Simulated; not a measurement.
# Na4Hg4, PBE: a self-consistent calculation at fixed positions

Program: an electronic-structure code (development build), plane waves with its own PAW datasets. The cell is disordered. It was generated, and needn't be a real material.

## Input

Lengths are in Å, energies in eV and positions fractional. Keys for the starting density, mixing and convergence are left out.

```yaml
crystal:
  lattice:
    - [5.752599, 0.399463, 0.429267]
    - [-0.571906, 6.573817, -0.531215]
    - [0.200654, -0.479806, 6.051763]
  atoms:
    - { symbol: Na, position: [0.940552, 0.304984, 0.401809] }
    - { symbol: Na, position: [0.415986, 0.164478, 0.596402] }
    - { symbol: Hg, position: [0.854206, 0.863374, 0.540236] }
    - { symbol: Hg, position: [0.793862, 0.179856, 0.923502] }
    - { symbol: Hg, position: [0.191839, 0.953967, 0.988774] }
    - { symbol: Hg, position: [0.106661, 0.523341, 0.971724] }
    - { symbol: Na, position: [0.649758, 0.768174, 0.083754] }
    - { symbol: Na, position: [0.33378, 0.662803, 0.5378] }
kpoints:
  mp_grid: { grid: [3, 3, 3], shift: [0.5, 0.0, 0.0] }
magnetization:
  spin_polarized: false
scf:
  occupations: { method: fermi_dirac }
  lower_state_search: "off"
hamiltonian:
  pseudopotentials: { kind: paw }
  xc: pbe
basis:
  ecutwfc: 420
```

## Result

- Free energy: -61200.4827 eV per cell, -7650.0603 eV per atom (its zero depends on the PAW datasets)
- Energy extrapolated to zero smearing: -61200.4324 eV per cell
- Valence electrons: 116
- k-points at the start of the run: 14
- Spin: not polarised

Electrons near each atom are the smooth valence density's integral over a sphere (radii in Å: Na 1.40, Hg 1.40). The spheres may overlap, only waves up to 11 Å⁻¹ are summed, and the values aren't ionic charges.

| Atom | Electrons |
|---|---|
| Na 1 | 8.26 |
| Na 2 | 8.26 |
| Hg 3 | 18.56 |
| Hg 4 | 18.60 |
| Hg 5 | 18.57 |
| Hg 6 | 18.56 |
| Na 7 | 8.26 |
| Na 8 | 8.28 |

Long-wave Fourier components of the smooth valence density, as its integral over the cell times exp(-iG·r), in electrons:

| h k l | d, Å | Re | Im |
|---|---|---|---|
| 0 1 0 | 6.533 | 17.0 | 5.51 |
| 0 0 1 | 5.965 | 19.4 | 14.6 |
| 1 0 0 | 5.753 | 27.0 | 1.93 |
| 0 1 -1 | 4.804 | -5.82 | -13.2 |
| 1 0 1 | 4.362 | 12.7 | -10.1 |
| 1 -1 0 | 4.333 | -11.7 | 13.2 |
| 1 1 0 | 4.302 | 5.69 | 9.60 |
| 0 1 1 | 4.092 | 3.79 | 0.16 |
| 1 0 -1 | 3.950 | 10.0 | -10.3 |
| 1 -1 1 | 3.852 | -20.7 | -4.59 |
| 1 1 -1 | 3.542 | 20.3 | -18.3 |
| 1 1 1 | 3.439 | -6.43 | -6.67 |
| 0 2 0 | 3.267 | -4.83 | 0.15 |
| 1 -1 -1 | 3.239 | -24.1 | 3.91 |

This state isn't known to be the ground state.
